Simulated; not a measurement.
# Ru2RbO6Na7, PBE: a self-consistent calculation at fixed positions

Program: an electronic-structure code (development build), plane waves with its own PAW datasets. The cell is a known structure type with other elements put in, then strained and with its atoms displaced. It was generated, and needn't be a real material.

## Input

Lengths are in Å, energies in eV and positions fractional. Keys for the starting density, mixing and convergence are left out.

```yaml
crystal:
  lattice:
    - [0.061168, 4.542664, -0.06264]
    - [5.395087, -2.195522, 0.040435]
    - [0.176634, 0.156144, -11.01415]
  atoms:
    - { symbol: Ru, position: [0.576486, 0.171354, 0.751242] }
    - { symbol: Ru, position: [0.456135, 0.852271, 0.239784] }
    - { symbol: Rb, position: [0.01129, 0.001764, 0.997878] }
    - { symbol: O, position: [0.641853, 0.302386, 0.601683] }
    - { symbol: O, position: [0.307941, 0.688218, 0.38613] }
    - { symbol: O, position: [0.367115, 0.609479, 0.116146] }
    - { symbol: O, position: [0.702512, 0.360685, 0.896985] }
    - { symbol: Na, position: [0.261583, 0.579217, 0.899612] }
    - { symbol: Na, position: [0.756636, 0.463349, 0.088933] }
    - { symbol: Na, position: [0.495591, 0.988848, 0.503022] }
    - { symbol: Na, position: [0.844357, 0.720787, 0.707205] }
    - { symbol: Na, position: [0.139607, 0.276323, 0.286891] }
    - { symbol: O, position: [0.451908, 0.8382, 0.740545] }
    - { symbol: O, position: [0.56037, 0.184578, 0.260601] }
    - { symbol: Na, position: [0.251267, 0.494099, 0.600653] }
    - { symbol: Na, position: [0.803441, 0.5617, 0.415808] }
kpoints:
  mp_grid: { grid: [4, 4, 2], shift: [0.5, 0.0, 0.5] }
magnetization:
  spin_polarized: false
scf:
  occupations: { method: fermi_dirac }
  lower_state_search: "off"
hamiltonian:
  pseudopotentials: { kind: paw }
  xc: pbe
basis:
  ecutwfc: 420
```

## Result

- Free energy: -28833.4451 eV per cell, -1802.0903 eV per atom (its zero depends on the PAW datasets)
- Energy extrapolated to zero smearing: -28833.3070 eV per cell
- Valence electrons: 140
- k-points at the start of the run: 16
- Spin: not polarised

Electrons near each atom are the smooth valence density's integral over a sphere (radii in Å: Ru 1.40, Rb 1.40, O 0.95, Na 1.40). The spheres may overlap, only waves up to 11 Å⁻¹ are summed, and the values aren't ionic charges.

| Atom | Electrons |
|---|---|
| Ru 1 | 15.98 |
| Ru 2 | 15.80 |
| Rb 3 | 7.48 |
| O 4 | 5.73 |
| O 5 | 5.69 |
| O 6 | 5.62 |
| O 7 | 5.62 |
| Na 8 | 8.38 |
| Na 9 | 8.46 |
| Na 10 | 8.66 |
| Na 11 | 8.42 |
| Na 12 | 8.40 |
| O 13 | 5.71 |
| O 14 | 5.67 |
| Na 15 | 8.35 |
| Na 16 | 8.41 |

Long-wave Fourier components of the smooth valence density, as its integral over the cell times exp(-iG·r), in electrons:

| h k l | d, Å | Re | Im |
|---|---|---|---|
| 0 0 1 | 11.011 | -4.52 | 0.74 |
| 0 0 2 | 5.506 | -20.8 | -2.29 |
| 0 1 0 | 5.424 | -10.3 | 2.76 |
| 0 1 1 | 4.892 | 4.42 | -2.28 |
| 0 1 -1 | 4.839 | -10.4 | -0.80 |
| 1 0 0 | 4.229 | -33.0 | 2.37 |
| 1 -1 0 | 4.148 | -32.0 | 0.31 |
| 1 0 1 | 3.990 | -2.91 | 0.01 |
| 1 -1 1 | 3.908 | 20.4 | -1.21 |
| 1 0 -1 | 3.907 | 19.7 | 2.05 |
| 0 1 2 | 3.891 | -15.5 | 3.16 |
| 1 -1 -1 | 3.857 | -3.53 | 2.96 |
| 0 1 -2 | 3.837 | -14.7 | 1.30 |
| 0 0 3 | 3.670 | 6.25 | 1.27 |

This state isn't known to be the ground state.
